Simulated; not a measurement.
# YSi2Pt2, HSE06: a self-consistent calculation at fixed positions

Program: an electronic-structure code (development build), plane waves with its own PAW datasets. The cell is strained, with displaced atoms. It was generated, and needn't be a real material.

## Input

Lengths are in Å, energies in eV and positions fractional. Keys for the starting density, mixing and convergence are left out.

```yaml
crystal:
  lattice:
    - [-0.022554, 4.007146, 0.026987]
    - [3.966902, -0.022554, -0.026273]
    - [2.003159, 1.960469, -4.8551]
  atoms:
    - { symbol: "Y", position: [0.016137, 0.062566, 0.988453] }
    - { symbol: Si, position: [0.364116, 0.42129, 0.227735] }
    - { symbol: Si, position: [0.610748, 0.598346, 0.74483] }
    - { symbol: Pt, position: [0.779857, 0.324777, 0.503894] }
    - { symbol: Pt, position: [0.176922, 0.683897, 0.554446] }
kpoints:
  mp_grid: { grid: [3, 3, 2], shift: [0, 0, 0] }
magnetization:
  spin_polarized: false
scf:
  occupations: { method: fermi_dirac }
hamiltonian:
  pseudopotentials: { kind: paw }
  xc: hse06
basis:
  ecutwfc: 420
```

## Result

The hybrid ran on the mesh above. Its free energy and density were then corrected to a 5×5×4 mesh, by adding the change that a PBE run showed between the two meshes.

- Free energy: -30175.0153 eV per cell, -6035.0031 eV per atom (its zero depends on the PAW datasets)
- Valence electrons: 55
- k-points at the start of the run: 10
- Spin: not polarised

Electrons near each atom are the smooth valence density's integral over a sphere (radii in Å: Y 1.40, Si 1.40, Pt 1.40). The spheres may overlap, only waves up to 11 Å⁻¹ are summed, and the values aren't ionic charges.

| Atom | Electrons |
|---|---|
| Y 1 | 9.05 |
| Si 2 | 4.04 |
| Si 3 | 5.40 |
| Pt 4 | 17.96 |
| Pt 5 | 17.94 |

Long-wave Fourier components of the smooth valence density, as its integral over the cell times exp(-iG·r), in electrons:

| h k l | d, Å | Re | Im |
|---|---|---|---|
| 0 0 1 | 4.855 | -20.3 | 5.94 |
| 1 0 0 | 3.721 | 12.1 | 0.23 |
| 0 1 1 | 3.689 | 11.2 | -3.65 |
| 1 0 1 | 3.687 | -0.28 | -0.42 |
| 0 1 0 | 3.655 | -7.96 | -2.02 |
| 1 -1 0 | 2.835 | -13.8 | -1.72 |
| 1 1 1 | 2.803 | -10.6 | -0.46 |
| 1 0 -1 | 2.534 | -3.14 | -3.45 |
| 0 1 2 | 2.524 | 2.87 | -0.02 |
| 1 0 2 | 2.502 | 4.83 | 0.35 |
| 0 1 -1 | 2.492 | 14.1 | -0.28 |
| 1 -1 -1 | 2.468 | 20.2 | 6.87 |
| 1 -1 1 | 2.429 | 20.4 | 1.15 |
| 1 1 0 | 2.428 | 15.9 | -0.55 |

This state isn't known to be the ground state.
